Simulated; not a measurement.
# CrCaF6, PBE: a self-consistent calculation at fixed positions

Program: an electronic-structure code (development build), plane waves with its own PAW datasets. The cell matches entry 1525280 of the Crystallography Open Database, at 1.021 times its volume per atom.

## Input

Lengths are in Å, energies in eV and positions fractional. Keys for the starting density, mixing and convergence are left out.

```yaml
crystal:
  lattice:
    - [2.686615, 4.653353, 0.0]
    - [-2.686615, 4.653353, 0.0]
    - [0.0, -3.102235, 4.750587]
  atoms:
    - { symbol: Cr, position: [0.0, 0.0, 0.0] }
    - { symbol: Ca, position: [0.5, 0.5, 0.5] }
    - { symbol: F, position: [0.22, 0.63, 0.775] }
    - { symbol: F, position: [0.925, 0.22, 0.775] }
    - { symbol: F, position: [0.63, 0.925, 0.775] }
    - { symbol: F, position: [0.78, 0.37, 0.225] }
    - { symbol: F, position: [0.075, 0.78, 0.225] }
    - { symbol: F, position: [0.37, 0.075, 0.225] }
kpoints:
  mp_grid: { grid: [4, 4, 4], shift: [0.0, 0.0, 0.5] }
magnetization:
  spin_polarized: false
scf:
  occupations: { method: fermi_dirac }
  lower_state_search: "off"
hamiltonian:
  pseudopotentials: { kind: paw }
  xc: pbe
basis:
  ecutwfc: 420
```

## Result

- Free energy: -10051.3722 eV per cell, -1256.4215 eV per atom (its zero depends on the PAW datasets)
- Energy extrapolated to zero smearing: -10051.1859 eV per cell
- Valence electrons: 66
- k-points at the start of the run: 12
- Spin: not polarised

Electrons near each atom are the smooth valence density's integral over a sphere (radii in Å: Cr 1.40, Ca 1.40, F 0.96). The spheres may overlap, only waves up to 11 Å⁻¹ are summed, and the values aren't ionic charges.

| Atom | Electrons |
|---|---|
| Cr 1 | 14.17 |
| Ca 2 | 8.45 |
| F 3 | 6.68 |
| F 4 | 6.68 |
| F 5 | 6.68 |
| F 6 | 6.68 |
| F 7 | 6.68 |
| F 8 | 6.68 |

Long-wave Fourier components of the smooth valence density, as its integral over the cell times exp(-iG·r), in electrons:

| h k l | d, Å | Re | Im |
|---|---|---|---|
| 0 0 1 | 4.751 | 9.91 | 0.00 |
| 0 1 0 | 4.423 | 8.81 | 0.00 |
| 1 1 -1 | 4.423 | 8.81 | 0.00 |
| 1 0 0 | 4.423 | 8.81 | 0.00 |
| 0 1 -1 | 3.896 | 20.2 | 0.00 |
| 1 1 0 | 3.896 | 20.2 | 0.00 |
| 1 0 -1 | 3.896 | 20.2 | 0.00 |
| 0 1 1 | 2.829 | 12.6 | 0.00 |
| 1 0 1 | 2.829 | 12.6 | 0.00 |
| 1 1 -2 | 2.829 | 12.6 | 0.00 |
| 1 2 -1 | 2.687 | -0.76 | 0.00 |
| 1 -1 0 | 2.687 | -0.76 | 0.00 |
| 2 1 -1 | 2.687 | -0.76 | 0.00 |
| 0 1 -2 | 2.431 | 0.19 | 0.00 |

This state isn't known to be the ground state.
